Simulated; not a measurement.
# CmO2, PBE: a self-consistent calculation at fixed positions

Program: an electronic-structure code (development build), plane waves with its own PAW datasets. The cell is strained, with displaced atoms. It was generated, and needn't be a real material.

## Input

Lengths are in Å, energies in eV and positions fractional. Keys for the starting density, mixing and convergence are left out.

```yaml
crystal:
  lattice:
    - [0.086633, 2.591295, 2.65346]
    - [2.606241, 0.050445, 2.689649]
    - [2.693476, 2.714718, -0.03679]
  atoms:
    - { symbol: Cm, position: [0.930843, 0.974097, 0.9934] }
    - { symbol: O, position: [0.204612, 0.264142, 0.201388] }
    - { symbol: O, position: [0.716292, 0.839316, 0.720857] }
kpoints:
  mp_grid: { grid: [6, 6, 6], shift: [0.0, 0.5, 0.5] }
magnetization:
  spin_polarized: false
scf:
  occupations: { method: fermi_dirac }
  lower_state_search: "off"
hamiltonian:
  pseudopotentials: { kind: paw }
  xc: pbe
basis:
  ecutwfc: 420
```

## Result

- Free energy: -17328.2696 eV per cell, -5776.0899 eV per atom (its zero depends on the PAW datasets)
- Energy extrapolated to zero smearing: -17328.0875 eV per cell
- Valence electrons: 30
- k-points at the start of the run: 108
- Spin: not polarised

Electrons near each atom are the smooth valence density's integral over a sphere (radii in Å: Cm 1.40, O 0.95). The spheres may overlap, only waves up to 11 Å⁻¹ are summed, and the values aren't ionic charges.

| Atom | Electrons |
|---|---|
| Cm 1 | 15.97 |
| O 2 | 5.73 |
| O 3 | 5.76 |

Long-wave Fourier components of the smooth valence density, as the integral over the cell of the density times exp(-iG·r), in electrons:

| h k l | d, Å | Re | Im |
|---|---|---|---|
| 0 0 1 | 3.145 | 10.6 | 0.55 |
| 1 1 1 | 3.088 | 4.99 | 5.40 |
| 0 1 0 | 3.006 | 11.5 | 0.87 |
| 1 0 0 | 2.952 | 8.89 | 4.03 |
| 1 1 0 | 2.689 | -0.99 | 5.41 |
| 1 0 1 | 2.623 | 0.17 | -0.07 |
| 0 1 1 | 2.602 | 0.26 | 2.29 |
| 1 1 2 | 1.912 | 8.64 | 5.18 |
| 0 1 -1 | 1.904 | 9.51 | -2.41 |
| 1 2 1 | 1.871 | 7.85 | 2.64 |
| 1 0 -1 | 1.869 | 9.80 | 1.81 |
| 2 1 1 | 1.852 | 6.81 | 6.05 |
| 1 -1 0 | 1.789 | 8.27 | 3.84 |
| 1 1 -1 | 1.635 | 3.73 | 1.46 |

This state isn't known to be the ground state. Spin polarisation was switched off, and a magnetic state may lie much lower.
